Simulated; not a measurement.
# Ca15O16, PBE: a self-consistent calculation at fixed positions

Program: an electronic-structure code (development build), plane waves with its own PAW datasets. The cell is a crystal's, with a point defect. It was generated, and needn't be a real material. It carries a charge of -1 e.

## Input

Lengths are in Å, energies in eV and positions fractional. Keys for the starting density, mixing and convergence are left out.

```yaml
crystal:
  lattice:
    - [-4.79980321, 4.79980321, 4.79980321]
    - [4.79980321, -4.79980321, 4.79980321]
    - [4.79980321, 4.79980321, -4.79980321]
  atoms:
    - { symbol: Ca, position: [0.0, 0.25, 0.75] }
    - { symbol: Ca, position: [0.0, 0.5, 0.5] }
    - { symbol: Ca, position: [0.0, 0.75, 0.25] }
    - { symbol: Ca, position: [0.25, 0.0, 0.75] }
    - { symbol: Ca, position: [0.25, 0.25, 0.5] }
    - { symbol: Ca, position: [0.25, 0.5, 0.25] }
    - { symbol: Ca, position: [0.25, 0.75, 0.0] }
    - { symbol: Ca, position: [0.5, 0.0, 0.5] }
    - { symbol: Ca, position: [0.5, 0.25, 0.25] }
    - { symbol: Ca, position: [0.5, 0.5, 0.0] }
    - { symbol: Ca, position: [0.5, 0.75, 0.75] }
    - { symbol: Ca, position: [0.75, 0.0, 0.25] }
    - { symbol: Ca, position: [0.75, 0.25, 0.0] }
    - { symbol: Ca, position: [0.75, 0.5, 0.75] }
    - { symbol: Ca, position: [0.75, 0.75, 0.5] }
    - { symbol: O, position: [0.5, 0.5, 0.5] }
    - { symbol: O, position: [0.5, 0.75, 0.25] }
    - { symbol: O, position: [0.5, 0.0, 0.0] }
    - { symbol: O, position: [0.5, 0.25, 0.75] }
    - { symbol: O, position: [0.75, 0.5, 0.25] }
    - { symbol: O, position: [0.75, 0.75, 0.0], spin: -0.6 }
    - { symbol: O, position: [0.75, 0.0, 0.75], spin: 0.6 }
    - { symbol: O, position: [0.75, 0.25, 0.5] }
    - { symbol: O, position: [0.0, 0.5, 0.0] }
    - { symbol: O, position: [0.0, 0.75, 0.75], spin: -0.6 }
    - { symbol: O, position: [0.0, 0.0, 0.5] }
    - { symbol: O, position: [0.0, 0.25, 0.25], spin: -0.6 }
    - { symbol: O, position: [0.25, 0.5, 0.75] }
    - { symbol: O, position: [0.25, 0.75, 0.5] }
    - { symbol: O, position: [0.25, 0.0, 0.25], spin: -0.6 }
    - { symbol: O, position: [0.25, 0.25, 0.0], spin: -0.6 }
kpoints:
  mp_grid: { grid: [3, 3, 3], shift: [0.5, 0.5, 0.5] }
magnetization:
  spin_polarized: true
scf:
  occupations: { method: fermi_dirac, width: 0.0451 }
  lower_state_search: "off"
hamiltonian:
  pseudopotentials: { kind: paw }
  xc: pbe
basis:
  ecutwfc: 420
total_charge: -1
```

## Result

- Free energy: -36370.6178 eV per cell, -1173.2457 eV per atom (its zero depends on the PAW datasets)
- Valence electrons: 247
- Spin: collinear

Electrons near each atom are the smooth valence density's integral over a sphere (radii in Å: Ca 1.40, O 0.95). The spheres may overlap, only waves up to 11 Å⁻¹ are summed, and the values aren't ionic charges. The spin moments are the program's own, from other spheres that don't overlap.

| Atom | Electrons | Spin moment, μB |
|---|---|---|
| Ca 1 | 8.67 | 0.00 |
| Ca 2 | 8.70 | 0.00 |
| Ca 3 | 8.67 | 0.00 |
| Ca 4 | 8.67 | 0.00 |
| Ca 5 | 8.67 | 0.00 |
| Ca 6 | 8.67 | 0.00 |
| Ca 7 | 8.67 | 0.00 |
| Ca 8 | 8.70 | 0.00 |
| Ca 9 | 8.67 | 0.00 |
| Ca 10 | 8.70 | 0.00 |
| Ca 11 | 8.67 | 0.00 |
| Ca 12 | 8.67 | 0.00 |
| Ca 13 | 8.67 | 0.00 |
| Ca 14 | 8.67 | 0.00 |
| Ca 15 | 8.67 | 0.00 |
| O 16 | 5.68 | 0.00 |
| O 17 | 5.68 | -0.01 |
| O 18 | 5.68 | 0.00 |
| O 19 | 5.68 | -0.01 |
| O 20 | 5.68 | -0.01 |
| O 21 | 5.61 | -0.15 |
| O 22 | 5.61 | -0.15 |
| O 23 | 5.68 | -0.01 |
| O 24 | 5.68 | 0.00 |
| O 25 | 5.61 | -0.15 |
| O 26 | 5.68 | 0.00 |
| O 27 | 5.61 | -0.15 |
| O 28 | 5.68 | -0.01 |
| O 29 | 5.68 | -0.01 |
| O 30 | 5.61 | -0.15 |
| O 31 | 5.61 | -0.15 |

Long-wave Fourier components of the smooth valence density, as the integral over the cell of the density times exp(-iG·r), in electrons:

| h k l | d, Å | Re | Im |
|---|---|---|---|
| 0 1 -1 | 6.788 | -8.48 | 0.00 |
| 1 0 -1 | 6.788 | -8.48 | 0.00 |
| 1 -1 0 | 6.788 | -8.48 | 0.00 |
| 0 0 1 | 6.788 | -8.48 | 0.00 |
| 0 1 0 | 6.788 | -8.48 | 0.00 |
| 1 0 0 | 6.788 | -8.48 | 0.00 |
| 1 -1 1 | 4.800 | -7.49 | 0.00 |
| 1 1 -1 | 4.800 | -7.49 | 0.00 |
| 1 -1 -1 | 4.800 | -7.49 | 0.00 |
| 1 1 -2 | 3.919 | -6.78 | 0.00 |
| 1 -2 1 | 3.919 | -6.78 | 0.00 |
| 0 1 1 | 3.919 | -6.78 | 0.00 |
| 0 1 -2 | 3.919 | -6.78 | 0.00 |
| 0 2 -1 | 3.919 | -6.78 | 0.00 |

This state isn't known to be the ground state.
